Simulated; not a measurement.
# Sr2Zn4, r2SCAN: a self-consistent calculation at fixed positions

Program: an electronic-structure code (development build), plane waves with its own PAW datasets. The cell is strained, with displaced atoms. It was generated, and needn't be a real material.

## Input

Lengths are in Å, energies in eV and positions fractional. Keys for the starting density, mixing and convergence are left out.

```yaml
crystal:
  lattice:
    - [-2.378982, 3.831149, 3.836918]
    - [4.743906, -0.008222, -0.000396]
    - [2.365572, 3.894633, -3.908394]
  atoms:
    - { symbol: Sr, position: [0.282319, 0.116251, 0.156168] }
    - { symbol: Sr, position: [0.732833, 0.952396, 0.775831] }
    - { symbol: Zn, position: [0.284567, 0.298108, 0.571182] }
    - { symbol: Zn, position: [0.898122, 0.394776, 0.174592] }
    - { symbol: Zn, position: [0.690883, 0.654216, 0.36477] }
    - { symbol: Zn, position: [0.080531, 0.623162, 0.803815] }
kpoints:
  mp_grid: { grid: [4, 5, 3], shift: [0.0, 0.5, 0.0] }
magnetization:
  spin_polarized: false
scf:
  occupations: { method: fermi_dirac }
  lower_state_search: "off"
hamiltonian:
  pseudopotentials: { kind: paw }
  xc: r2scan
basis:
  ecutwfc: 500
```

## Result

- Free energy: -20413.6394 eV per cell, -3402.2732 eV per atom (its zero depends on the PAW datasets)
- Energy extrapolated to zero smearing: -20413.5836 eV per cell
- Valence electrons: 68
- k-points at the start of the run: 31
- Spin: not polarised

Electrons near each atom are the smooth valence density's integral over a sphere (radii in Å: Sr 1.40, Zn 1.40). The spheres may overlap, only waves up to 11 Å⁻¹ are summed, and the values aren't ionic charges.

| Atom | Electrons |
|---|---|
| Sr 1 | 8.08 |
| Sr 2 | 8.07 |
| Zn 3 | 11.22 |
| Zn 4 | 11.33 |
| Zn 5 | 11.22 |
| Zn 6 | 11.33 |

Long-wave Fourier components of the smooth valence density, as its integral over the cell times exp(-iG·r), in electrons:

| h k l | d, Å | Re | Im |
|---|---|---|---|
| 0 0 1 | 5.520 | -2.87 | -1.67 |
| 1 0 0 | 5.419 | 9.43 | 0.83 |
| 1 -1 0 | 4.049 | 4.33 | -3.04 |
| 1 -1 -1 | 4.046 | -10.9 | 2.52 |
| 0 1 0 | 4.045 | -12.6 | -2.77 |
| 0 1 1 | 4.036 | -2.93 | 5.78 |
| 1 0 -1 | 3.872 | 0.21 | -1.84 |
| 1 0 1 | 3.862 | 19.2 | 4.50 |
| 0 1 -1 | 2.812 | 7.67 | -3.20 |
| 1 -1 1 | 2.811 | -24.3 | -5.00 |
| 1 -1 -2 | 2.808 | 14.1 | -1.81 |
| 0 1 2 | 2.803 | -20.9 | -10.1 |
| 2 -1 -1 | 2.785 | -8.81 | 1.73 |
| 2 -1 0 | 2.784 | -24.8 | -3.75 |

This state isn't known to be the ground state.
